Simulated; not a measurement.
# La2C4N, Hartree-Fock: a self-consistent calculation at fixed positions

Program: an electronic-structure code (development build), plane waves with its own PAW datasets. The cell is a crystal's, with a point defect. It was generated, and needn't be a real material.

## Input

Lengths are in Å, energies in eV and positions fractional. Keys for the starting density, mixing and convergence are left out.

```yaml
crystal:
  lattice:
    - [-2.015984, 2.056803, 3.402964]
    - [4.061118, -0.006468, 0.021321]
    - [2.003048, 6.087978, -3.361364]
  atoms:
    - { symbol: La, position: [0.986745, 0.00513, 0.983439] }
    - { symbol: La, position: [0.484455, 0.979753, 0.510778] }
    - { symbol: C, position: [0.092828, 0.412341, 0.295959] }
    - { symbol: C, position: [0.61154, 0.402696, 0.797445] }
    - { symbol: C, position: [0.414694, 0.637397, 0.194331] }
    - { symbol: C, position: [0.887087, 0.602352, 0.697863] }
    - { symbol: "N", position: [0.889664, 0.778198, 0.436493] }
kpoints:
  mp_grid: { grid: [3, 3, 2], shift: [0, 0, 0] }
magnetization:
  spin_polarized: false
scf:
  occupations: { method: fermi_dirac }
hamiltonian:
  pseudopotentials: { kind: paw }
  xc: hf
basis:
  ecutwfc: 420
```

## Result

The hybrid ran on the mesh above. Its free energy and density were then corrected to a 5×5×3 mesh, by adding the change that a PBE run showed between the two meshes.

- Free energy: -13714.4427 eV per cell, -1959.2061 eV per atom (its zero depends on the PAW datasets)
- Valence electrons: 43
- k-points at the start of the run: 10
- Spin: not polarised

Electrons near each atom are the smooth valence density's integral over a sphere (radii in Å: La 1.40, C 1.06, N 1.02). The spheres may overlap, only waves up to 11 Å⁻¹ are summed, and the values aren't ionic charges.

| Atom | Electrons |
|---|---|
| La 1 | 7.94 |
| La 2 | 8.08 |
| C 3 | 3.80 |
| C 4 | 4.26 |
| C 5 | 3.88 |
| C 6 | 4.28 |
| N 7 | 4.74 |

Long-wave Fourier components of the smooth valence density, as its integral over the cell times exp(-iG·r), in electrons:

| h k l | d, Å | Re | Im |
|---|---|---|---|
| 0 0 1 | 6.958 | -4.35 | -0.45 |
| 1 0 0 | 3.981 | 2.82 | 3.23 |
| 0 1 1 | 3.519 | 1.40 | -3.90 |
| 1 -1 0 | 3.511 | 2.21 | -2.03 |
| 1 0 1 | 3.510 | -0.74 | -2.48 |
| 0 1 0 | 3.504 | 2.01 | 4.92 |
| 0 0 2 | 3.479 | 3.70 | 2.82 |
| 1 -1 -1 | 3.471 | -0.93 | 3.09 |
| 1 0 -1 | 3.403 | 8.75 | -0.52 |
| 1 -1 1 | 2.880 | 13.1 | 2.35 |
| 0 1 2 | 2.871 | 14.5 | 2.88 |
| 0 1 -1 | 2.845 | -2.26 | -3.65 |
| 1 -1 -2 | 2.815 | 0.32 | -3.56 |
| 1 0 2 | 2.668 | 0.02 | 4.17 |

This state isn't known to be the ground state.
